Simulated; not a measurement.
# Ni2YSi2, BLYP: a self-consistent calculation at fixed positions

Program: an electronic-structure code (development build), plane waves with its own PAW datasets. The cell is a slab in vacuum. It was generated, and needn't be a real material.

## Input

Lengths are in Å, energies in eV and positions fractional. Keys for the starting density, mixing and convergence are left out.

```yaml
crystal:
  lattice:
    - [3.955063, 0.0, 0.0]
    - [-1.891983, -5.379307, 0.0]
    - [0.0, 0.0, 19.65190685]
  atoms:
    - { symbol: Ni, position: [0.757393, 0.572431, 0.45427233] }
    - { symbol: Ni, position: [0.333024, 0.739729, 0.53419312] }
    - { symbol: "Y", position: [0.073374, 0.187492, 0.49666676] }
    - { symbol: Si, position: [0.431277, 0.796238, 0.432528] }
    - { symbol: Si, position: [0.76898, 0.507465, 0.567472] }
kpoints:
  mp_grid: { grid: [5, 4, 1], shift: [0.0, 0.0, 0.0] }
magnetization:
  spin_polarized: false
scf:
  occupations: { method: fermi_dirac }
  lower_state_search: "off"
hamiltonian:
  pseudopotentials: { kind: paw }
  xc: blyp
efield:
  axis: 3
  dipole_correction: true
  amplitude: -0.288
basis:
  ecutwfc: 420
```

## Result

- Free energy: -16836.2199 eV per cell, -3367.2440 eV per atom (its zero depends on the PAW datasets)
- Energy extrapolated to zero smearing: -16836.1457 eV per cell
- Valence electrons: 55
- k-points at the start of the run: 11
- Spin: not polarised

Electrons near each atom are the smooth valence density's integral over a sphere (radii in Å: Ni 1.38, Y 1.40, Si 1.40). The spheres may overlap, only waves up to 11 Å⁻¹ are summed, and the values aren't ionic charges.

| Atom | Electrons |
|---|---|
| Ni 1 | 17.81 |
| Ni 2 | 17.86 |
| Y 3 | 8.78 |
| Si 4 | 3.67 |
| Si 5 | 3.32 |

Long-wave Fourier components of the smooth valence density, as the integral over the cell of the density times exp(-iG·r), in electrons:

| h k l | d, Å | Re | Im |
|---|---|---|---|
| 0 0 1 | 19.652 | -52.4 | -1.43 |
| 0 0 2 | 9.826 | 45.2 | 2.57 |
| 0 0 3 | 6.551 | -35.3 | -3.19 |
| 0 1 0 | 5.379 | -14.6 | 18.7 |
| 0 1 1 | 5.188 | 13.1 | -15.2 |
| 0 1 -1 | 5.188 | 14.3 | -20.1 |
| 0 0 4 | 4.913 | 24.5 | 3.15 |
| 0 1 2 | 4.718 | -9.74 | 9.97 |
| 0 1 -2 | 4.718 | -12.6 | 19.7 |
| 0 1 3 | 4.157 | 4.93 | -3.66 |
| 0 1 -3 | 4.157 | 10.2 | -18.0 |
| 0 0 5 | 3.930 | -14.4 | -2.45 |
| 1 0 0 | 3.731 | -2.49 | 0.16 |
| 1 -1 0 | 3.693 | -3.01 | -1.70 |

This state isn't known to be the ground state. Spin polarisation was switched off, and a magnetic state may lie much lower.
